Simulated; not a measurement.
# ErCu5, r2SCAN: a self-consistent calculation at fixed positions

Program: an electronic-structure code (development build), plane waves with its own PAW datasets. The cell is a known structure type with other elements put in, at an estimated volume. It was generated, and needn't be a real material.

## Input

Lengths are in Å, energies in eV and positions fractional. Keys for the starting density, mixing and convergence are left out.

```yaml
crystal:
  lattice:
    - [0.0, 3.448134, 3.448134]
    - [3.448134, 0.0, 3.448134]
    - [3.448134, 3.448134, 0.0]
  atoms:
    - { symbol: Er, position: [0.0, 0.0, 0.0] }
    - { symbol: Cu, position: [0.625, 0.625, 0.625] }
    - { symbol: Cu, position: [0.125, 0.625, 0.625] }
    - { symbol: Cu, position: [0.625, 0.625, 0.125] }
    - { symbol: Cu, position: [0.625, 0.125, 0.625] }
    - { symbol: Cu, position: [0.25, 0.25, 0.25] }
kpoints:
  mp_grid: { grid: [5, 5, 5], shift: [0.0, 0.0, 0.0] }
magnetization:
  spin_polarized: false
scf:
  occupations: { method: fermi_dirac, width: 0.1007 }
  lower_state_search: standard
hamiltonian:
  pseudopotentials: { kind: paw }
  xc: r2scan
basis:
  ecutwfc: 500
```

## Result

- Free energy: -45253.6067 eV per cell, -7542.2678 eV per atom (its zero depends on the PAW datasets)
- Energy extrapolated to zero smearing: -45253.3954 eV per cell
- Valence electrons: 117
- k-points at the start of the run: 63 (the crystal's symmetry wasn't imposed)
- Spin: not polarised

Electrons near each atom are the smooth valence density's integral over a sphere (radii in Å: Er 1.40, Cu 1.40). The spheres may overlap, only waves up to 11 Å⁻¹ are summed, and the values aren't ionic charges.

| Atom | Electrons |
|---|---|
| Er 1 | 20.06 |
| Cu 2 | 18.96 |
| Cu 3 | 18.96 |
| Cu 4 | 18.96 |
| Cu 5 | 18.96 |
| Cu 6 | 18.36 |

Long-wave Fourier components of the smooth valence density, as its integral over the cell times exp(-iG·r), in electrons:

| h k l | d, Å | Re | Im |
|---|---|---|---|
| 0 1 0 | 3.982 | -5.96 | 6.71 |
| 1 0 0 | 3.982 | -5.96 | 6.71 |
| 1 1 1 | 3.982 | -5.96 | -6.71 |
| 0 0 1 | 3.982 | -5.96 | 6.71 |
| 1 1 0 | 3.448 | 0.30 | 0.00 |
| 0 1 1 | 3.448 | 0.30 | 0.00 |
| 1 0 1 | 3.448 | 0.30 | 0.00 |
| 0 1 -1 | 2.438 | 25.5 | 0.00 |
| 1 0 -1 | 2.438 | 25.5 | 0.00 |
| 1 -1 0 | 2.438 | 25.5 | 0.00 |
| 1 2 1 | 2.438 | 25.5 | 0.00 |
| 2 1 1 | 2.438 | 25.5 | 0.00 |
| 1 1 2 | 2.438 | 25.5 | 0.00 |
| 0 2 1 | 2.079 | 27.2 | 28.3 |

This state isn't known to be the ground state.
